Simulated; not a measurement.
# Cr2P2, PBE +U: a self-consistent calculation at fixed positions

Program: an electronic-structure code (development build), plane waves with its own PAW datasets. The cell is a known structure type with other elements put in, at an estimated volume. It was generated, and needn't be a real material.

## Input

Lengths are in Å, energies in eV and positions fractional. Keys for the starting density, mixing and convergence are left out.

```yaml
crystal:
  lattice:
    - [2.55845867, 2.55845867, 0.0]
    - [-2.55845867, 2.55845867, 0.0]
    - [0.0, 0.0, 5.11691734]
  atoms:
    - { symbol: Cr, position: [0.0, 0.0, 0.0], spin: 3.0 }
    - { symbol: Cr, position: [0.5, 0.5, 0.5], spin: 3.0 }
    - { symbol: P, position: [0.0, 0.0, 0.5] }
    - { symbol: P, position: [0.5, 0.5, 0.0] }
kpoints:
  mp_grid: { grid: [5, 5, 4], shift: [0.5, 0.5, 0.5] }
magnetization:
  spin_polarized: true
scf:
  occupations: { method: fermi_dirac }
hamiltonian:
  pseudopotentials: { kind: paw }
  xc: pbe
  hubbard:
    projectors: all-electron-ortho-atomic
    sites: [{ species: Cr, l: d, u_eff: 4.25 }]
basis:
  ecutwfc: 420
```

## Result

- Free energy: -8262.6121 eV per cell, -2065.6530 eV per atom (its zero depends on the PAW datasets)
- Energy extrapolated to zero smearing: -8262.5847 eV per cell
- Valence electrons: 38
- k-points at the start of the run: 12
- Spin: collinear
- Total spin moment of the cell: about 6.3 μB

Electrons near each atom are the smooth valence density's integral over a sphere (radii in Å: Cr 1.40, P 1.39). The spheres may overlap, only waves up to 11 Å⁻¹ are summed, and the values aren't ionic charges. The spin moments are the program's own, from other spheres that don't overlap.

| Atom | Electrons | Spin moment, μB |
|---|---|---|
| Cr 1 | 13.17 | 3.39 |
| Cr 2 | 13.17 | 3.39 |
| P 3 | 4.59 | -0.45 |
| P 4 | 4.59 | -0.45 |

Long-wave Fourier components of the smooth valence density, as the integral over the cell of the density times exp(-iG·r), in electrons:

| h k l | d, Å | Re | Im |
|---|---|---|---|
| 0 1 1 | 2.954 | 15.1 | 0.00 |
| 0 1 -1 | 2.954 | 15.1 | 0.00 |
| 1 0 1 | 2.954 | 15.1 | 0.00 |
| 1 0 -1 | 2.954 | 15.1 | 0.00 |
| 0 0 2 | 2.558 | 19.0 | 0.00 |
| 1 1 0 | 2.558 | 19.0 | 0.00 |
| 1 -1 0 | 2.558 | 19.0 | 0.00 |
| 0 2 0 | 1.809 | 12.0 | 0.00 |
| 1 1 2 | 1.809 | 12.0 | 0.00 |
| 1 1 -2 | 1.809 | 12.0 | 0.00 |
| 1 -1 2 | 1.809 | 12.0 | 0.00 |
| 1 -1 -2 | 1.809 | 12.0 | 0.00 |
| 2 0 0 | 1.809 | 12.0 | 0.00 |
| 0 1 3 | 1.543 | 9.89 | 0.00 |

This state isn't known to be the ground state.
